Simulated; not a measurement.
# B4Er2C4, r2SCAN: a self-consistent calculation at fixed positions

Program: an electronic-structure code (development build), plane waves with its own PAW datasets. The cell is disordered. It was generated, and needn't be a real material.

## Input

Lengths are in Å, energies in eV and positions fractional. Keys for the starting density, mixing and convergence are left out.

```yaml
crystal:
  lattice:
    - [5.346279, 0.536189, 0.580337]
    - [-0.078358, 3.721599, 0.171628]
    - [0.590429, 0.69478, 5.254532]
  atoms:
    - { symbol: B, position: [0.801453, 0.691503, 0.912867] }
    - { symbol: B, position: [0.346649, 0.327548, 0.550925] }
    - { symbol: B, position: [0.144755, 0.918614, 0.684533] }
    - { symbol: B, position: [0.701402, 0.221954, 0.838603] }
    - { symbol: Er, position: [0.138089, 0.437352, 0.186047] }
    - { symbol: Er, position: [0.712482, 0.905371, 0.462428] }
    - { symbol: C, position: [0.371594, 0.084551, 0.859105] }
    - { symbol: C, position: [0.967081, 0.019234, 0.991111] }
    - { symbol: C, position: [0.593514, 0.451568, 0.189357] }
    - { symbol: C, position: [0.498981, 0.620241, 0.874849] }
kpoints:
  mp_grid: { grid: [4, 5, 4], shift: [0.0, 0.5, 0.5] }
magnetization:
  spin_polarized: false
scf:
  occupations: { method: fermi_dirac }
  lower_state_search: standard
hamiltonian:
  pseudopotentials: { kind: paw }
  xc: r2scan
basis:
  ecutwfc: 500
```

## Result

- Free energy: -25814.4449 eV per cell, -2581.4445 eV per atom (its zero depends on the PAW datasets)
- Energy extrapolated to zero smearing: -25814.1523 eV per cell
- Valence electrons: 72
- k-points at the start of the run: 40
- Spin: not polarised

Electrons near each atom are the smooth valence density's integral over a sphere (radii in Å: B 1.15, Er 1.40, C 1.06). The spheres may overlap, only waves up to 11 Å⁻¹ are summed, and the values aren't ionic charges.

| Atom | Electrons |
|---|---|
| B 1 | 3.25 |
| B 2 | 2.81 |
| B 3 | 2.77 |
| B 4 | 2.99 |
| Er 5 | 20.37 |
| Er 6 | 20.36 |
| C 7 | 3.83 |
| C 8 | 3.91 |
| C 9 | 3.72 |
| C 10 | 3.93 |

Long-wave Fourier components of the smooth valence density, as its integral over the cell times exp(-iG·r), in electrons:

| h k l | d, Å | Re | Im |
|---|---|---|---|
| 1 0 0 | 5.256 | 2.79 | 4.68 |
| 0 0 1 | 5.126 | -1.84 | -13.7 |
| 1 0 1 | 4.149 | 2.07 | -26.9 |
| 0 1 0 | 3.666 | -0.67 | 1.29 |
| 1 0 -1 | 3.326 | 12.1 | -6.79 |
| 0 1 1 | 3.235 | -20.3 | 4.19 |
| 1 1 0 | 3.074 | -19.6 | 15.4 |
| 1 1 1 | 3.004 | 16.8 | 3.99 |
| 1 -1 0 | 2.945 | 6.70 | 23.2 |
| 0 1 -1 | 2.780 | -11.1 | -20.7 |
| 2 0 0 | 2.628 | -11.9 | -18.1 |
| 2 0 1 | 2.578 | -2.34 | 6.00 |
| 0 0 2 | 2.563 | 2.86 | -0.72 |
| 1 -1 -1 | 2.560 | -18.4 | -9.49 |

This state isn't known to be the ground state.
